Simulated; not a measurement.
# GdSc2O4I, a composed functional +U: a self-consistent calculation at fixed positions

Program: an electronic-structure code (development build), plane waves with its own PAW datasets. The cell is a known structure type with other elements put in, at an estimated volume. It was generated, and needn't be a real material.

## Input

Lengths are in Å, energies in eV and positions fractional. Keys for the starting density, mixing and convergence are left out.

```yaml
crystal:
  lattice:
    - [3.702732, 0.0, 0.0]
    - [0.0, 3.702732, 0.0]
    - [0.0, 0.0, 9.033999]
  atoms:
    - { symbol: Gd, position: [0.0, 0.0, 0.0] }
    - { symbol: Sc, position: [0.5, 0.5, 0.7396] }
    - { symbol: Sc, position: [0.5, 0.5, 0.2604] }
    - { symbol: O, position: [0.5, 0.0, 0.856] }
    - { symbol: O, position: [0.0, 0.5, 0.856] }
    - { symbol: O, position: [0.5, 0.0, 0.144] }
    - { symbol: O, position: [0.0, 0.5, 0.144] }
    - { symbol: I, position: [0.0, 0.0, 0.5] }
kpoints:
  mp_grid: { grid: [5, 5, 2], shift: [0.5, 0.5, 0.5] }
magnetization:
  spin_polarized: false
scf:
  occupations: { method: fermi_dirac, width: 0.0503 }
hamiltonian:
  pseudopotentials: { kind: paw }
  xc: { exchange: { pbe: 0.39, rpbe: 0.61 }, correlation: lda }
  hubbard:
    projectors: all-electron-ortho-atomic
    sites:
      - { species: Gd, l: f, u_eff: 6.45 }
      - { species: O, l: p, u_eff: 1.64 }
basis:
  ecutwfc: 420
```

## Result

- Free energy: -23618.5163 eV per cell, -2952.3145 eV per atom (its zero depends on the PAW datasets)
- Energy extrapolated to zero smearing: -23618.4920 eV per cell
- Valence electrons: 81
- k-points at the start of the run: 25 (the crystal's symmetry wasn't imposed)
- Spin: not polarised

Electrons near each atom are the smooth valence density's integral over a sphere (radii in Å: Gd 1.40, Sc 1.40, O 0.95, I 1.40). The spheres may overlap, only waves up to 11 Å⁻¹ are summed, and the values aren't ionic charges.

| Atom | Electrons |
|---|---|
| Gd 1 | 16.10 |
| Sc 2 | 9.70 |
| Sc 3 | 9.70 |
| O 4 | 5.80 |
| O 5 | 5.80 |
| O 6 | 5.80 |
| O 7 | 5.80 |
| I 8 | 15.23 |

Eigenvalues of the Hubbard occupation matrices (for one spin):

- Gd 1 4f: 0.01 0.01 0.01 0.55 1.00 1.00 1.00
- O 4 2p: 0.81 0.83 0.84
- O 5 2p: 0.81 0.83 0.84
- O 6 2p: 0.81 0.83 0.84
- O 7 2p: 0.81 0.83 0.84

Long-wave Fourier components of the smooth valence density, as its integral over the cell times exp(-iG·r), in electrons:

| h k l | d, Å | Re | Im |
|---|---|---|---|
| 0 0 1 | 9.034 | 14.1 | 0.00 |
| 0 0 2 | 4.517 | 5.39 | 0.00 |
| 0 1 0 | 3.703 | 9.68 | 0.00 |
| 1 0 0 | 3.703 | 9.68 | 0.00 |
| 0 1 1 | 3.426 | 1.25 | 0.00 |
| 0 1 -1 | 3.426 | 1.25 | 0.00 |
| 1 0 1 | 3.426 | 1.25 | 0.00 |
| 1 0 -1 | 3.426 | 1.25 | 0.00 |
| 0 0 3 | 3.011 | -14.4 | 0.00 |
| 0 1 2 | 2.864 | 31.9 | 0.00 |
| 0 1 -2 | 2.864 | 31.9 | 0.00 |
| 1 0 2 | 2.864 | 31.9 | 0.00 |
| 1 0 -2 | 2.864 | 31.9 | 0.00 |
| 1 1 0 | 2.618 | 12.6 | 0.00 |

This state isn't known to be the ground state.
